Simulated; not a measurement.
# Ag4Er2In2, PBE: a self-consistent calculation at fixed positions

Program: an electronic-structure code (development build), plane waves with its own PAW datasets. The cell matches entry 1509792 of the Crystallography Open Database, at 1.025 times its volume per atom.

## Input

Lengths are in Å, energies in eV and positions fractional. Keys for the starting density, mixing and convergence are left out.

```yaml
crystal:
  lattice:
    - [3.46954457, 6.93908913, 3.46954457]
    - [3.46954457, 0.0, 3.46954457]
    - [-3.46954457, 0.0, 3.46954457]
  atoms:
    - { symbol: Ag, position: [0.25, 0.25, 0.0] }
    - { symbol: Ag, position: [0.75, 0.25, 0.5] }
    - { symbol: Ag, position: [0.25, 0.75, 0.5] }
    - { symbol: Ag, position: [0.75, 0.75, 0.0] }
    - { symbol: Er, position: [0.0, 0.0, 0.0] }
    - { symbol: Er, position: [0.5, 0.0, 0.5] }
    - { symbol: In, position: [0.0, 0.5, 0.5] }
    - { symbol: In, position: [0.5, 0.5, 0.0] }
kpoints:
  mp_grid: { grid: [3, 5, 4], shift: [0.5, 0.5, 0.0] }
magnetization:
  spin_polarized: true
scf:
  occupations: { method: gaussian, width: 0.1493 }
hamiltonian:
  pseudopotentials: { kind: paw }
  xc: pbe
basis:
  ecutwfc: 420
```

## Result

- Free energy: -65734.9990 eV per cell, -8216.8749 eV per atom (its zero depends on the PAW datasets)
- Energy extrapolated to zero smearing: -65734.9186 eV per cell
- Valence electrons: 146
- k-points at the start of the run: 31 (the crystal's symmetry wasn't imposed)
- Spin: collinear
- Total spin moment of the cell: about 5.2 μB

Electrons near each atom are the smooth valence density's integral over a sphere (radii in Å: Ag 1.40, Er 1.40, In 1.40). The spheres may overlap, only waves up to 11 Å⁻¹ are summed, and the values aren't ionic charges. The spin moments are the program's own, from other spheres that don't overlap.

| Atom | Electrons | Spin moment, μB |
|---|---|---|
| Ag 1 | 18.13 | 0.00 |
| Ag 2 | 18.13 | 0.00 |
| Ag 3 | 18.13 | 0.00 |
| Ag 4 | 18.13 | 0.00 |
| Er 5 | 19.96 | 2.56 |
| Er 6 | 19.96 | 2.56 |
| In 7 | 11.49 | 0.00 |
| In 8 | 11.49 | 0.00 |

Long-wave Fourier components of the smooth valence density, as its integral over the cell times exp(-iG·r), in electrons:

| h k l | d, Å | Re | Im |
|---|---|---|---|
| 0 1 0 | 4.006 | 15.1 | 0.00 |
| 1 0 1 | 4.006 | 15.1 | 0.00 |
| 1 0 -1 | 4.006 | 15.1 | 0.00 |
| 2 1 0 | 4.006 | 15.1 | 0.00 |
| 1 1 1 | 3.470 | -7.02 | 0.00 |
| 1 1 -1 | 3.470 | -7.03 | 0.00 |
| 2 0 0 | 3.470 | -7.02 | 0.00 |
| 0 0 2 | 2.453 | 79.6 | 0.00 |
| 2 2 0 | 2.453 | 79.5 | 0.00 |
| 1 -1 1 | 2.453 | 79.6 | 0.00 |
| 1 -1 -1 | 2.453 | 79.6 | 0.00 |
| 3 1 1 | 2.453 | 79.6 | 0.00 |
| 3 1 -1 | 2.453 | 79.6 | 0.00 |
| 1 2 1 | 2.092 | 11.5 | 0.00 |

This state isn't known to be the ground state. An open f shell has many self-consistent states, and a run often ends in a higher one.
